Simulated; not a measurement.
# HfW, a composed functional: a self-consistent calculation at fixed positions

Program: an electronic-structure code (development build), plane waves with its own PAW datasets. The system is an isolated atom, molecule or cluster in a periodic box.

## Input

Lengths are in Å, energies in eV and positions fractional. Keys for the starting density, mixing and convergence are left out.

```yaml
crystal:
  lattice:
    - [11.555857, 0.0, 0.0]
    - [0.0, 8.319176, 0.0]
    - [0.0, 0.0, 8.78888]
  atoms:
    - { symbol: Hf, position: [0.658741248, 0.449114859, 0.433413464], spin: 2.0 }
    - { symbol: W, position: [0.341258752, 0.550885141, 0.566586536], spin: 4.0 }
kpoints:
  mp_grid: { grid: [1, 1, 1], shift: [0.0, 0.0, 0.0] }
magnetization:
  spin_polarized: true
scf:
  occupations: { method: fermi_dirac, width: 0.0438 }
hamiltonian:
  pseudopotentials: { kind: paw }
  xc: { exchange: pbe, correlation: pbe }
basis:
  ecutwfc: 420
```

## Result

- Free energy: -26092.0947 eV per cell, -13046.0474 eV per atom (its zero depends on the PAW datasets)
- Energy extrapolated to zero smearing: -26092.0941 eV per cell
- Valence electrons: 40
- k-points at the start of the run: 1
- Spin: collinear
- Total spin moment of the cell: about 4.0 μB

Electrons near each atom are the smooth valence density's integral over a sphere (radii in Å: Hf 1.40, W 1.40). The spheres may overlap, only waves up to 11 Å⁻¹ are summed, and the values aren't ionic charges. The spin moments are the program's own, from other spheres that don't overlap.

| Atom | Electrons | Spin moment, μB |
|---|---|---|
| Hf 1 | 23.60 | -1.30 |
| W 2 | 12.00 | 4.69 |

Long-wave Fourier components of the smooth valence density, as its integral over the cell times exp(-iG·r), in electrons:

| h k l | d, Å | Re | Im |
|---|---|---|---|
| 1 0 0 | 11.556 | -20.9 | 9.77 |
| 0 0 1 | 8.789 | -34.0 | -4.66 |
| 0 1 0 | 8.319 | -35.1 | -3.59 |
| 1 0 1 | 6.995 | 30.0 | -6.19 |
| 1 0 -1 | 6.995 | 5.65 | -11.2 |
| 1 1 0 | 6.752 | 27.7 | -7.07 |
| 1 -1 0 | 6.752 | 9.03 | -10.9 |
| 0 1 1 | 6.042 | 25.6 | 7.50 |
| 0 1 -1 | 6.042 | 34.4 | -1.10 |
| 2 0 0 | 5.778 | -14.0 | -10.2 |
| 1 1 1 | 5.354 | -32.3 | 2.82 |
| 1 1 -1 | 5.354 | -15.3 | 9.80 |
| 1 -1 1 | 5.354 | -20.9 | 8.61 |
| 1 -1 -1 | 5.354 | 5.33 | 10.9 |

This state isn't known to be the ground state.
